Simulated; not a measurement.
# C4Mo8, r2SCAN: a self-consistent calculation at fixed positions

Program: an electronic-structure code (development build), plane waves with its own PAW datasets. The cell is a slab in vacuum. It was generated, and needn't be a real material.

## Input

Lengths are in Å, energies in eV and positions fractional. Keys for the starting density, mixing and convergence are left out.

```yaml
crystal:
  lattice:
    - [7.735569, 0.0, 0.0]
    - [-0.117393, 5.283009, 0.0]
    - [0.0, 0.0, 19.79752956]
  atoms:
    - { symbol: C, position: [0.324182, 0.252928, 0.43096599] }
    - { symbol: C, position: [0.980333, 0.747715, 0.47895919] }
    - { symbol: C, position: [0.480986, 0.751926, 0.47653376] }
    - { symbol: C, position: [0.814741, 0.246274, 0.43014307] }
    - { symbol: Mo, position: [0.082672, 0.081306, 0.4293465] }
    - { symbol: Mo, position: [0.221468, 0.585163, 0.47781471] }
    - { symbol: Mo, position: [0.039181, 0.912378, 0.5706535] }
    - { symbol: Mo, position: [0.877425, 0.417143, 0.52738524] }
    - { symbol: Mo, position: [0.722807, 0.9122, 0.48061969] }
    - { symbol: Mo, position: [0.577472, 0.411192, 0.429941] }
    - { symbol: Mo, position: [0.388064, 0.086463, 0.52652834] }
    - { symbol: Mo, position: [0.540862, 0.586119, 0.56987333] }
kpoints:
  mp_grid: { grid: [3, 4, 1], shift: [0.0, 0.5, 0.0] }
magnetization:
  spin_polarized: false
scf:
  occupations: { method: fermi_dirac }
  lower_state_search: "off"
hamiltonian:
  pseudopotentials: { kind: paw }
  xc: r2scan
efield:
  axis: 3
  dipole_correction: true
basis:
  ecutwfc: 500
```

## Result

- Free energy: -40730.1203 eV per cell, -3394.1767 eV per atom (its zero depends on the PAW datasets)
- Energy extrapolated to zero smearing: -40729.8870 eV per cell
- Valence electrons: 128
- k-points at the start of the run: 6
- Spin: not polarised

Electrons near each atom are the smooth valence density's integral over a sphere (radii in Å: C 1.06, Mo 1.40). The spheres may overlap, only waves up to 11 Å⁻¹ are summed, and the values aren't ionic charges.

| Atom | Electrons |
|---|---|
| C 1 | 3.89 |
| C 2 | 4.04 |
| C 3 | 4.02 |
| C 4 | 3.81 |
| Mo 5 | 12.62 |
| Mo 6 | 12.71 |
| Mo 7 | 12.47 |
| Mo 8 | 12.52 |
| Mo 9 | 12.77 |
| Mo 10 | 12.72 |
| Mo 11 | 12.52 |
| Mo 12 | 12.47 |

Long-wave Fourier components of the smooth valence density, as its integral over the cell times exp(-iG·r), in electrons:

| h k l | d, Å | Re | Im |
|---|---|---|---|
| 0 0 1 | 19.797 | -119 | -3.41 |
| 0 0 2 | 9.899 | 96.0 | 6.01 |
| 1 0 0 | 7.734 | -0.84 | 0.53 |
| 1 0 1 | 7.204 | 0.30 | -0.40 |
| 1 0 -1 | 7.204 | 1.36 | -0.70 |
| 0 0 3 | 6.599 | -64.4 | -7.24 |
| 1 0 2 | 6.094 | 0.16 | 0.36 |
| 1 0 -2 | 6.094 | -1.77 | 0.86 |
| 0 1 0 | 5.283 | -0.02 | 0.34 |
| 0 1 1 | 5.104 | -8.10 | -1.03 |
| 0 1 -1 | 5.104 | 8.19 | -0.96 |
| 1 0 3 | 5.020 | -0.50 | -0.42 |
| 1 0 -3 | 5.020 | 1.99 | -0.96 |
| 0 0 4 | 4.949 | 32.6 | 6.98 |

This state isn't known to be the ground state.
